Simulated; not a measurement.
# EuTi, a composed functional: a self-consistent calculation at fixed positions

Program: an electronic-structure code (development build), plane waves with its own PAW datasets. The cell is a known structure type with other elements put in, at an estimated volume. It was generated, and needn't be a real material.

## Input

Lengths are in Å, energies in eV and positions fractional. Keys for the starting density, mixing and convergence are left out.

```yaml
crystal:
  lattice:
    - [3.65776738, 0.0, 0.0]
    - [0.0, 3.65776738, 0.0]
    - [0.0, 0.0, 3.65776738]
  atoms:
    - { symbol: Eu, position: [0.5, 0.5, 0.5] }
    - { symbol: Ti, position: [0.0, 0.0, 0.0] }
kpoints:
  mp_grid: { grid: [5, 5, 5], shift: [0.0, 0.0, 0.0] }
magnetization:
  spin_polarized: false
scf:
  occupations: { method: fermi_dirac, width: 0.0271 }
  lower_state_search: "off"
hamiltonian:
  pseudopotentials: { kind: paw }
  xc: { exchange: rpbe, correlation: pbe }
basis:
  ecutwfc: 420
```

## Result

- Free energy: -11273.6872 eV per cell, -5636.8436 eV per atom (its zero depends on the PAW datasets)
- Energy extrapolated to zero smearing: -11273.6563 eV per cell
- Valence electrons: 29
- k-points at the start of the run: 10
- Spin: not polarised

Electrons near each atom are the smooth valence density's integral over a sphere (radii in Å: Eu 1.40, Ti 1.40). The spheres may overlap, only waves up to 11 Å⁻¹ are summed, and the values aren't ionic charges.

| Atom | Electrons |
|---|---|
| Eu 1 | 14.89 |
| Ti 2 | 10.65 |

Long-wave Fourier components of the smooth valence density, as its integral over the cell times exp(-iG·r), in electrons:

| h k l | d, Å | Re | Im |
|---|---|---|---|
| 0 0 1 | 3.658 | -2.90 | 0.00 |
| 0 1 0 | 3.658 | -2.90 | 0.00 |
| 1 0 0 | 3.658 | -2.90 | 0.00 |
| 0 1 1 | 2.586 | 14.6 | 0.00 |
| 0 1 -1 | 2.586 | 14.6 | 0.00 |
| 1 0 1 | 2.586 | 14.6 | 0.00 |
| 1 0 -1 | 2.586 | 14.6 | 0.00 |
| 1 1 0 | 2.586 | 14.6 | 0.00 |
| 1 -1 0 | 2.586 | 14.6 | 0.00 |
| 1 1 1 | 2.112 | -1.32 | 0.00 |
| 1 1 -1 | 2.112 | -1.32 | 0.00 |
| 1 -1 1 | 2.112 | -1.32 | 0.00 |
| 1 -1 -1 | 2.112 | -1.32 | 0.00 |
| 0 0 2 | 1.829 | 9.39 | 0.00 |

This state isn't known to be the ground state.
